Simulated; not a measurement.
# Mo2Zn2O8Pd2LaAl3, PBE: a self-consistent calculation at fixed positions

Program: an electronic-structure code (development build), plane waves with its own PAW datasets. The cell is a stack of two films. It was generated, and needn't be a real material.

## Input

Lengths are in Å, energies in eV and positions fractional. Keys for the starting density, mixing and convergence are left out.

```yaml
crystal:
  lattice:
    - [4.357962, -0.072733, 0.01808]
    - [0.091652, -5.671848, 0.067153]
    - [0.041644, -0.122749, 10.208079]
  atoms:
    - { symbol: Mo, position: [0.434738, 0.383227, 0.28895] }
    - { symbol: Mo, position: [0.420419, 0.02699, 0.044791] }
    - { symbol: Zn, position: [0.90536, 0.518712, 0.027674] }
    - { symbol: Zn, position: [0.942995, 0.879475, 0.293767] }
    - { symbol: O, position: [0.674354, 0.599894, 0.363857] }
    - { symbol: O, position: [0.170995, 0.562152, 0.212813] }
    - { symbol: O, position: [0.15641, 0.812601, 0.476421] }
    - { symbol: O, position: [0.681752, 0.803145, 0.118831] }
    - { symbol: O, position: [0.209204, 0.310311, 0.453303] }
    - { symbol: O, position: [0.643883, 0.306506, 0.137237] }
    - { symbol: O, position: [0.638942, 0.094757, 0.395006] }
    - { symbol: O, position: [0.209488, 0.08474, 0.191573] }
    - { symbol: Pd, position: [0.490476, 0.070855, 0.754529] }
    - { symbol: Pd, position: [0.48012, 0.571851, 0.88217] }
    - { symbol: La, position: [0.488127, 0.577877, 0.607488] }
    - { symbol: Al, position: [0.992267, 0.312147, 0.820531] }
    - { symbol: Al, position: [0.99663, 0.816609, 0.824217] }
    - { symbol: Al, position: [0.977536, 0.06084, 0.602591] }
kpoints:
  mp_grid: { grid: [4, 3, 2], shift: [0.0, 0.0, 0.5] }
magnetization:
  spin_polarized: false
scf:
  occupations: { method: fermi_dirac }
  lower_state_search: "off"
hamiltonian:
  pseudopotentials: { kind: paw }
  xc: pbe
basis:
  ecutwfc: 420
```

## Result

- Free energy: -42898.1100 eV per cell, -2383.2283 eV per atom (its zero depends on the PAW datasets)
- Energy extrapolated to zero smearing: -42897.9803 eV per cell
- Valence electrons: 156
- k-points at the start of the run: 12
- Spin: not polarised

Electrons near each atom are the smooth valence density's integral over a sphere (radii in Å: Mo 1.40, Zn 1.40, O 0.95, Pd 1.40, La 1.40, Al 1.40). The spheres may overlap, only waves up to 11 Å⁻¹ are summed, and the values aren't ionic charges.

| Atom | Electrons |
|---|---|
| Mo 1 | 14.10 |
| Mo 2 | 13.14 |
| Zn 3 | 11.58 |
| Zn 4 | 11.52 |
| O 5 | 5.69 |
| O 6 | 5.84 |
| O 7 | 5.57 |
| O 8 | 5.69 |
| O 9 | 5.59 |
| O 10 | 5.78 |
| O 11 | 5.53 |
| O 12 | 5.78 |
| Pd 13 | 17.40 |
| Pd 14 | 17.43 |
| La 15 | 8.24 |
| Al 16 | 2.22 |
| Al 17 | 2.22 |
| Al 18 | 2.06 |

Long-wave Fourier components of the smooth valence density, as its integral over the cell times exp(-iG·r), in electrons:

| h k l | d, Å | Re | Im |
|---|---|---|---|
| 0 0 1 | 10.206 | 14.9 | -18.3 |
| 0 1 0 | 5.668 | -5.44 | 1.55 |
| 0 0 2 | 5.103 | -12.3 | 9.92 |
| 0 1 1 | 5.006 | -7.35 | 4.27 |
| 0 1 -1 | 4.906 | -4.76 | -0.46 |
| 1 0 0 | 4.356 | -35.2 | -4.38 |
| 1 0 1 | 4.018 | -6.51 | -14.1 |
| 1 0 -1 | 3.995 | -11.3 | 26.1 |
| 0 1 2 | 3.838 | -15.8 | -2.77 |
| 0 1 -2 | 3.749 | -7.69 | 17.2 |
| 1 1 0 | 3.510 | -6.24 | 10.2 |
| 0 0 3 | 3.402 | 1.85 | -9.77 |
| 1 -1 0 | 3.401 | 8.30 | -16.5 |
| 1 1 1 | 3.341 | 0.67 | -14.9 |

This state isn't known to be the ground state.
